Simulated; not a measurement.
# NaCd, a composed functional: a self-consistent calculation at fixed positions

Program: an electronic-structure code (development build), plane waves with its own PAW datasets. The cell is a known structure type with other elements put in, at an estimated volume. It was generated, and needn't be a real material.

## Input

Lengths are in Å, energies in eV and positions fractional. Keys for the starting density, mixing and convergence are left out.

```yaml
crystal:
  lattice:
    - [3.182776, 0.0, 0.0]
    - [0.0, 3.182776, 0.0]
    - [0.0, 0.0, 4.217406]
  atoms:
    - { symbol: Na, position: [0.0, 0.0, 0.0] }
    - { symbol: Cd, position: [0.5, 0.5, 0.5] }
kpoints:
  mp_grid: { grid: [4, 4, 3], shift: [0, 0, 0] }
magnetization:
  spin_polarized: false
scf:
  occupations: { method: fermi_dirac }
hamiltonian:
  pseudopotentials: { kind: paw }
  xc: { exchange: pbe, correlation: pbe, exx: { coeff: 0.435 } }
basis:
  ecutwfc: 420
```

## Result

The hybrid ran on the mesh above. Its free energy and density were then corrected to a 6×6×4 mesh, by adding the change that a PBE run showed between the two meshes.

- Free energy: -9746.4420 eV per cell, -4873.2210 eV per atom (its zero depends on the PAW datasets)
- Valence electrons: 29
- k-points at the start of the run: 12
- Spin: not polarised

Electrons near each atom are the smooth valence density's integral over a sphere (radii in Å: Na 1.40, Cd 1.40). The spheres may overlap, only waves up to 11 Å⁻¹ are summed, and the values aren't ionic charges.

| Atom | Electrons |
|---|---|
| Na 1 | 8.42 |
| Cd 2 | 18.75 |

Long-wave Fourier components of the smooth valence density, as its integral over the cell times exp(-iG·r), in electrons:

| h k l | d, Å | Re | Im |
|---|---|---|---|
| 0 0 1 | 4.217 | -8.68 | 0.00 |
| 0 1 0 | 3.183 | -7.15 | 0.00 |
| 1 0 0 | 3.183 | -7.15 | 0.00 |
| 0 1 1 | 2.541 | 18.0 | 0.00 |
| 0 1 -1 | 2.541 | 18.0 | 0.00 |
| 1 0 1 | 2.541 | 18.0 | 0.00 |
| 1 0 -1 | 2.541 | 18.0 | 0.00 |
| 1 1 0 | 2.251 | 16.3 | 0.00 |
| 1 -1 0 | 2.251 | 16.3 | 0.00 |
| 0 0 2 | 2.109 | 15.4 | 0.00 |
| 1 1 1 | 1.986 | -3.85 | 0.00 |
| 1 1 -1 | 1.986 | -3.85 | 0.00 |
| 1 -1 1 | 1.986 | -3.85 | 0.00 |
| 1 -1 -1 | 1.986 | -3.85 | 0.00 |

This state isn't known to be the ground state.
